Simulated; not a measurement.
# Ge2Ga6, a composed functional: a self-consistent calculation at fixed positions

Program: an electronic-structure code (development build), plane waves with its own PAW datasets. The cell is a known structure type with other elements put in, at an estimated volume. It was generated, and needn't be a real material.

## Input

Lengths are in Å, energies in eV and positions fractional. Keys for the starting density, mixing and convergence are left out.

```yaml
crystal:
  lattice:
    - [3.55984, 2.055275, 3.343391]
    - [-3.55984, 2.055275, 3.343391]
    - [0.0, -4.110549, 3.343391]
  atoms:
    - { symbol: Ge, position: [0.269, 0.269, 0.269] }
    - { symbol: Ge, position: [0.731, 0.731, 0.731] }
    - { symbol: Ga, position: [0.797, 0.252, 0.797] }
    - { symbol: Ga, position: [0.797, 0.797, 0.252] }
    - { symbol: Ga, position: [0.252, 0.797, 0.797] }
    - { symbol: Ga, position: [0.203, 0.748, 0.203] }
    - { symbol: Ga, position: [0.748, 0.203, 0.203] }
    - { symbol: Ga, position: [0.203, 0.203, 0.748] }
kpoints:
  mp_grid: { grid: [4, 4, 4], shift: [0.0, 0.0, 0.0] }
magnetization:
  spin_polarized: false
scf:
  occupations: { method: fermi_dirac, width: 0.0191 }
  lower_state_search: "off"
hamiltonian:
  pseudopotentials: { kind: paw }
  xc: { exchange: { rpw86: 0.11, rpbe: 0.89 }, correlation: lda }
basis:
  ecutwfc: 420
```

## Result

- Free energy: -31625.3643 eV per cell, -3953.1705 eV per atom (its zero depends on the PAW datasets)
- Energy extrapolated to zero smearing: -31625.3614 eV per cell
- Valence electrons: 106
- k-points at the start of the run: 13
- Spin: not polarised

Electrons near each atom are the smooth valence density's integral over a sphere (radii in Å: Ge 1.40, Ga 1.40). The spheres may overlap, only waves up to 11 Å⁻¹ are summed, and the values aren't ionic charges.

| Atom | Electrons |
|---|---|
| Ge 1 | 12.99 |
| Ge 2 | 12.99 |
| Ga 3 | 12.52 |
| Ga 4 | 12.52 |
| Ga 5 | 12.52 |
| Ga 6 | 12.52 |
| Ga 7 | 12.52 |
| Ga 8 | 12.52 |

Long-wave Fourier components of the smooth valence density, as its integral over the cell times exp(-iG·r), in electrons:

| h k l | d, Å | Re | Im |
|---|---|---|---|
| 0 0 1 | 5.253 | 9.99 | 0.00 |
| 1 0 0 | 5.253 | 9.99 | 0.00 |
| 0 1 0 | 5.253 | 9.99 | 0.00 |
| 0 1 1 | 3.891 | 0.74 | 0.00 |
| 1 0 1 | 3.891 | 0.74 | 0.00 |
| 1 1 0 | 3.891 | 0.74 | 0.00 |
| 1 0 -1 | 3.560 | 2.91 | 0.00 |
| 0 1 -1 | 3.560 | 2.91 | 0.00 |
| 1 -1 0 | 3.560 | 2.91 | 0.00 |
| 1 1 1 | 3.343 | 40.1 | 0.00 |
| 1 1 -1 | 2.947 | -12.6 | 0.00 |
| 1 -1 1 | 2.947 | -12.6 | 0.00 |
| 1 -1 -1 | 2.947 | -12.6 | 0.00 |
| 0 0 2 | 2.626 | -62.0 | 0.00 |

This state isn't known to be the ground state.
